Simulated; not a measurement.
# NaCe, r2SCAN: a self-consistent calculation at fixed positions

Program: an electronic-structure code (development build), plane waves with its own PAW datasets. The cell is a known structure type with other elements put in, at an estimated volume. It was generated, and needn't be a real material.

## Input

Lengths are in Å, energies in eV and positions fractional. Keys for the starting density, mixing and convergence are left out.

```yaml
crystal:
  lattice:
    - [0.0, 2.83779263, 2.83779263]
    - [2.83779263, 0.0, 2.83779263]
    - [2.83779263, 2.83779263, 0.0]
  atoms:
    - { symbol: Na, position: [0.0, 0.0, 0.0] }
    - { symbol: Ce, position: [0.5, 0.5, 0.5] }
kpoints:
  mp_grid: { grid: [6, 6, 6], shift: [0.0, 0.0, 0.0] }
magnetization:
  spin_polarized: false
scf:
  occupations: { method: fermi_dirac, width: 0.0385 }
  lower_state_search: standard
hamiltonian:
  pseudopotentials: { kind: paw }
  xc: r2scan
basis:
  ecutwfc: 500
```

## Result

- Free energy: -8075.1861 eV per cell, -4037.5931 eV per atom (its zero depends on the PAW datasets)
- Energy extrapolated to zero smearing: -8075.1727 eV per cell
- Valence electrons: 21
- k-points at the start of the run: 16
- Spin: not polarised

Electrons near each atom are the smooth valence density's integral over a sphere (radii in Å: Na 1.40, Ce 1.40). The spheres may overlap, only waves up to 11 Å⁻¹ are summed, and the values aren't ionic charges.

| Atom | Electrons |
|---|---|
| Na 1 | 8.75 |
| Ce 2 | 9.46 |

Long-wave Fourier components of the smooth valence density, as its integral over the cell times exp(-iG·r), in electrons:

| h k l | d, Å | Re | Im |
|---|---|---|---|
| 0 0 1 | 3.277 | 1.62 | 0.00 |
| 0 1 0 | 3.277 | 1.62 | 0.00 |
| 1 0 0 | 3.277 | 1.62 | 0.00 |
| 1 1 1 | 3.277 | 1.62 | 0.00 |
| 0 1 1 | 2.838 | 10.4 | 0.00 |
| 1 0 1 | 2.838 | 10.4 | 0.00 |
| 1 1 0 | 2.838 | 10.4 | 0.00 |
| 0 1 -1 | 2.007 | 6.92 | 0.00 |
| 1 0 -1 | 2.007 | 6.92 | 0.00 |
| 1 1 2 | 2.007 | 6.92 | 0.00 |
| 1 2 1 | 2.007 | 6.92 | 0.00 |
| 1 -1 0 | 2.007 | 6.92 | 0.00 |
| 2 1 1 | 2.007 | 6.92 | 0.00 |
| 1 1 -1 | 1.711 | 4.17 | 0.00 |

This state isn't known to be the ground state.
